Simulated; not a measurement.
# O3BaCr, PBEsol with spin-orbit coupling: a self-consistent calculation at fixed positions

Program: an electronic-structure code (development build), plane waves with its own PAW datasets. The cell is a known structure type with other elements put in, at an estimated volume. It was generated, and needn't be a real material.

## Input

Lengths are in Å, energies in eV and positions fractional. Keys for the starting density, mixing and convergence are left out.

```yaml
crystal:
  lattice:
    - [4.12771364, 0.0, 0.0]
    - [0.0, 4.12771364, 0.0]
    - [0.0, 0.0, 4.12771364]
  atoms:
    - { symbol: O, position: [0.0, 0.5, 0.5] }
    - { symbol: O, position: [0.5, 0.0, 0.5] }
    - { symbol: O, position: [0.5, 0.5, 0.0] }
    - { symbol: Ba, position: [0.0, 0.0, 0.0] }
    - { symbol: Cr, position: [0.5, 0.5, 0.5], spin: 3, spin_axis: [0.12703, -0.85205, 0.50782] }
kpoints:
  mp_grid: { grid: [4, 4, 4], shift: [0.5, 0.5, 0.5] }
magnetization:
  noncollinear: true
  spin_orbit: true
scf:
  occupations: { method: methfessel_paxton, width: 0.0477 }
hamiltonian:
  pseudopotentials: { kind: paw_fr }
  xc: pbesol
basis:
  ecutwfc: 420
```

## Result

- Free energy: -10902.4808 eV per cell, -2180.4962 eV per atom (its zero depends on the PAW datasets)
- Energy extrapolated to zero smearing: -10902.4804 eV per cell
- Valence electrons: 42
- k-points at the start of the run: 32
- Spin: spinor wavefunctions
- Total spin moment of the cell: about (0.2, -1.7, 1.0) μB

Electrons near each atom are the smooth valence density's integral over a sphere (radii in Å: O 0.95, Ba 1.40, Cr 1.40). The spheres may overlap, only waves up to 11 Å⁻¹ are summed, and the values aren't ionic charges. The spin moments are the program's own, under a smooth weight round each atom that overlaps its neighbours', so an atom can show some of a neighbour's spin and they needn't add up to the total.

| Atom | Electrons | Spin moment (x, y, z), μB |
|---|---|---|
| O 1 | 5.56 | 0.01, -0.08, 0.05 |
| O 2 | 5.56 | 0.01, -0.08, 0.05 |
| O 3 | 5.56 | 0.01, -0.08, 0.05 |
| Ba 4 | 7.36 | 0.00, 0.00, 0.00 |
| Cr 5 | 13.48 | 0.24, -1.59, 0.95 |

Long-wave Fourier components of the smooth valence density, as the integral over the cell of the density times exp(-iG·r), in electrons:

| h k l | d, Å | Re | Im |
|---|---|---|---|
| 0 0 1 | 4.128 | -10.6 | 0.00 |
| 0 1 0 | 4.128 | -10.6 | 0.00 |
| 1 0 0 | 4.128 | -10.6 | 0.00 |
| 0 1 1 | 2.919 | 7.85 | 0.00 |
| 0 1 -1 | 2.919 | 7.85 | 0.00 |
| 1 0 1 | 2.919 | 7.85 | 0.00 |
| 1 0 -1 | 2.919 | 7.85 | 0.00 |
| 1 1 0 | 2.919 | 7.85 | 0.00 |
| 1 -1 0 | 2.919 | 7.85 | 0.00 |
| 1 1 1 | 2.383 | 5.29 | 0.00 |
| 1 1 -1 | 2.383 | 5.29 | 0.00 |
| 1 -1 1 | 2.383 | 5.29 | 0.00 |
| 1 -1 -1 | 2.383 | 5.29 | 0.00 |
| 0 0 2 | 2.064 | 17.2 | 0.00 |

This state isn't known to be the ground state.
